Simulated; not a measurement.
# Fe4C4O12, PBE +U: a self-consistent calculation at fixed positions

Program: an electronic-structure code (development build), plane waves with its own PAW datasets. The cell matches entry 2104757 of the Crystallography Open Database, at 1.034 times its volume per atom.

## Input

Lengths are in Å, energies in eV and positions fractional. Keys for the starting density, mixing and convergence are left out.

```yaml
crystal:
  lattice:
    - [0.0, 2.7362961, 10.37119892]
    - [-2.36971518, -1.36815816, 10.37119892]
    - [2.36971518, -1.36815816, 10.37119892]
  atoms:
    - { symbol: Fe, position: [0.0, 0.0, 0.0] }
    - { symbol: Fe, position: [0.5, 0.5, 0.5] }
    - { symbol: Fe, position: [0.25, 0.25, 0.25] }
    - { symbol: Fe, position: [0.75, 0.75, 0.75] }
    - { symbol: C, position: [0.125, 0.125, 0.125] }
    - { symbol: C, position: [0.625, 0.625, 0.625] }
    - { symbol: C, position: [0.375, 0.375, 0.375] }
    - { symbol: C, position: [0.875, 0.875, 0.875] }
    - { symbol: O, position: [0.125, 0.85073, 0.39927] }
    - { symbol: O, position: [0.625, 0.35073, 0.89927] }
    - { symbol: O, position: [0.39927, 0.125, 0.85073] }
    - { symbol: O, position: [0.89927, 0.625, 0.35073] }
    - { symbol: O, position: [0.35073, 0.89927, 0.625] }
    - { symbol: O, position: [0.85073, 0.39927, 0.125] }
    - { symbol: O, position: [0.375, 0.64927, 0.10073] }
    - { symbol: O, position: [0.875, 0.14927, 0.60073] }
    - { symbol: O, position: [0.10073, 0.375, 0.64927] }
    - { symbol: O, position: [0.60073, 0.875, 0.14927] }
    - { symbol: O, position: [0.14927, 0.60073, 0.875] }
    - { symbol: O, position: [0.64927, 0.10073, 0.375] }
kpoints:
  mp_grid: { grid: [5, 5, 5], shift: [0.0, 0.0, 0.0] }
magnetization:
  spin_polarized: true
scf:
  occupations: { method: gaussian, width: 0.1748 }
hamiltonian:
  pseudopotentials: { kind: paw }
  xc: pbe
  hubbard:
    projectors: all-electron-ortho-atomic
    sites: [{ species: Fe, l: d, u_eff: 3.9 }]
basis:
  ecutwfc: 420
```

## Result

- Free energy: -25726.3470 eV per cell, -1286.3173 eV per atom (its zero depends on the PAW datasets)
- Energy extrapolated to zero smearing: -25726.3470 eV per cell
- Valence electrons: 152
- k-points at the start of the run: 63 (the crystal's symmetry wasn't imposed)
- Spin: collinear
- Total spin moment of the cell: about 0.0 μB

Electrons near each atom are the smooth valence density's integral over a sphere (radii in Å: Fe 1.40, C 1.06, O 0.95). The spheres may overlap, only waves up to 11 Å⁻¹ are summed, and the values aren't ionic charges. The spin moments are the program's own, from other spheres that don't overlap.

| Atom | Electrons | Spin moment, μB |
|---|---|---|
| Fe 1 | 15.16 | -3.49 |
| Fe 2 | 15.16 | -3.49 |
| Fe 3 | 15.16 | 3.49 |
| Fe 4 | 15.16 | 3.49 |
| C 5 | 5.80 | 0.00 |
| C 6 | 5.80 | 0.00 |
| C 7 | 5.80 | 0.00 |
| C 8 | 5.80 | 0.00 |
| O 9 | 5.96 | 0.00 |
| O 10 | 5.96 | 0.00 |
| O 11 | 5.95 | 0.00 |
| O 12 | 5.95 | 0.00 |
| O 13 | 5.95 | 0.00 |
| O 14 | 5.95 | 0.00 |
| O 15 | 5.96 | 0.00 |
| O 16 | 5.96 | 0.00 |
| O 17 | 5.95 | 0.00 |
| O 18 | 5.95 | 0.00 |
| O 19 | 5.95 | 0.00 |
| O 20 | 5.95 | 0.00 |

Long-wave Fourier components of the smooth valence density, as its integral over the cell times exp(-iG·r), in electrons:

| h k l | d, Å | Re | Im |
|---|---|---|---|
| 1 0 1 | 3.969 | 0.06 | 0.00 |
| 1 1 0 | 3.969 | -0.06 | 0.00 |
| 1 1 2 | 3.630 | 26.1 | 0.00 |
| 1 2 1 | 3.630 | 26.1 | 0.00 |
| 2 1 1 | 3.630 | 26.0 | 0.00 |
| 3 3 2 | 2.823 | 63.0 | 0.00 |
| 3 2 3 | 2.823 | 63.0 | 0.00 |
| 2 3 3 | 2.823 | 63.0 | 0.00 |
| 4 4 4 | 2.593 | -13.4 | 0.00 |
| 3 3 4 | 2.479 | 0.35 | 0.00 |
| 3 4 3 | 2.479 | -0.35 | 0.00 |
| 0 1 -1 | 2.370 | 26.0 | 0.00 |
| 1 0 -1 | 2.370 | 25.9 | 0.00 |
| 1 -1 0 | 2.370 | 25.9 | 0.00 |

This state isn't known to be the ground state.
